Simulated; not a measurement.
# NiI2, PBE: a self-consistent calculation at fixed positions

Program: an electronic-structure code (development build), plane waves with its own PAW datasets. The cell is a known structure type with other elements put in, then strained and with its atoms displaced. It was generated, and needn't be a real material.

## Input

Lengths are in Å, energies in eV and positions fractional. Keys for the starting density, mixing and convergence are left out.

```yaml
crystal:
  lattice:
    - [2.081111, 3.587252, -0.017555]
    - [-2.051298, 3.57004, -0.018757]
    - [0.002009, -0.035027, 6.925875]
  atoms:
    - { symbol: Ni, position: [0.048, 0.962535, 0.030986] }
    - { symbol: I, position: [0.363178, 0.279196, 0.277784] }
    - { symbol: I, position: [0.700282, 0.560648, 0.781418] }
kpoints:
  mp_grid: { grid: [5, 5, 3], shift: [0.0, 0.0, 0.5] }
magnetization:
  spin_polarized: false
scf:
  occupations: { method: fermi_dirac }
  lower_state_search: "off"
hamiltonian:
  pseudopotentials: { kind: paw }
  xc: pbe
basis:
  ecutwfc: 420
```

## Result

- Free energy: -20865.1254 eV per cell, -6955.0418 eV per atom (its zero depends on the PAW datasets)
- Energy extrapolated to zero smearing: -20865.0254 eV per cell
- Valence electrons: 52
- k-points at the start of the run: 38
- Spin: not polarised

Electrons near each atom are the smooth valence density's integral over a sphere (radii in Å: Ni 1.38, I 1.40). The spheres may overlap, only waves up to 11 Å⁻¹ are summed, and the values aren't ionic charges.

| Atom | Electrons |
|---|---|
| Ni 1 | 16.99 |
| I 2 | 14.98 |
| I 3 | 14.99 |

Long-wave Fourier components of the smooth valence density, as its integral over the cell times exp(-iG·r), in electrons:

| h k l | d, Å | Re | Im |
|---|---|---|---|
| 0 0 1 | 6.926 | 16.9 | -3.33 |
| 1 0 0 | 3.592 | 2.82 | -2.08 |
| 1 1 0 | 3.578 | 6.51 | -3.47 |
| 0 1 0 | 3.566 | 1.35 | -3.66 |
| 0 0 2 | 3.463 | -7.69 | 2.73 |
| 1 0 -1 | 3.194 | 32.2 | -1.73 |
| 1 1 -1 | 3.192 | -3.71 | -7.60 |
| 1 0 1 | 3.183 | -5.01 | 0.36 |
| 0 1 -1 | 3.178 | 25.1 | 16.1 |
| 1 1 1 | 3.166 | 32.8 | -1.31 |
| 0 1 1 | 3.163 | -1.78 | -4.60 |
| 1 1 -2 | 2.501 | 16.1 | 7.48 |
| 1 0 -2 | 2.498 | 20.7 | 2.54 |
| 0 1 -2 | 2.491 | 17.0 | 15.5 |

This state isn't known to be the ground state.
